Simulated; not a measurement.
# NH2, B3LYP: a self-consistent calculation at fixed positions

Program: an electronic-structure code (development build), plane waves with its own PAW datasets. The system is an isolated atom, molecule or cluster in a periodic box.

## Input

Lengths are in Å, energies in eV and positions fractional. Keys for the starting density, mixing and convergence are left out.

```yaml
crystal:
  lattice:
    - [9.66173, 0.0, 0.0]
    - [0.0, 9.17837, 0.0]
    - [0.0, 0.0, 9.953217]
  atoms:
    - { symbol: "N", position: [0.544763715, 0.526862053, 0.473477984] }
    - { symbol: H, position: [0.449467658, 0.513603171, 0.436304681] }
    - { symbol: H, position: [0.550532342, 0.473137947, 0.563695319] }
kpoints:
  mp_grid: { grid: [1, 1, 1], shift: [0, 0, 0] }
magnetization:
  spin_polarized: false
scf:
  occupations: { method: fermi_dirac }
hamiltonian:
  pseudopotentials: { kind: paw }
  xc: b3lyp
total_charge: 1
basis:
  ecutwfc: 420
```

## Result

- Free energy: -405.5480 eV per cell, -135.1827 eV per atom (its zero depends on the PAW datasets)
- Valence electrons: 6
- k-points at the start of the run: 1
- Spin: not polarised

Electrons near each atom are the smooth valence density's integral over a sphere (radii in Å: N 1.02, H 0.66). The spheres may overlap, only waves up to 11 Å⁻¹ are summed, and the values aren't ionic charges.

| Atom | Electrons |
|---|---|
| N 1 | 4.61 |
| H 2 | 0.96 |
| H 3 | 0.91 |

Long-wave Fourier components of the smooth valence density, as its integral over the cell times exp(-iG·r), in electrons:

| h k l | d, Å | Re | Im |
|---|---|---|---|
| 0 0 1 | 9.953 | -5.63 | -0.78 |
| 1 0 0 | 9.662 | -5.52 | 1.29 |
| 0 1 0 | 9.178 | -5.70 | 0.74 |
| 1 0 1 | 6.933 | 5.26 | -0.51 |
| 1 0 -1 | 6.933 | 5.10 | -1.94 |
| 0 1 1 | 6.747 | 5.59 | 0.03 |
| 0 1 -1 | 6.747 | 5.12 | -1.42 |
| 1 1 0 | 6.654 | 5.03 | -1.88 |
| 1 -1 0 | 6.654 | 5.46 | -0.55 |
| 1 1 1 | 5.532 | -5.00 | 1.16 |
| 1 1 -1 | 5.532 | -4.44 | 2.39 |
| 1 -1 1 | 5.532 | -4.98 | -0.20 |
| 1 -1 -1 | 5.532 | -5.28 | 1.26 |
| 0 0 2 | 4.977 | 4.66 | 1.36 |

This state isn't known to be the ground state.
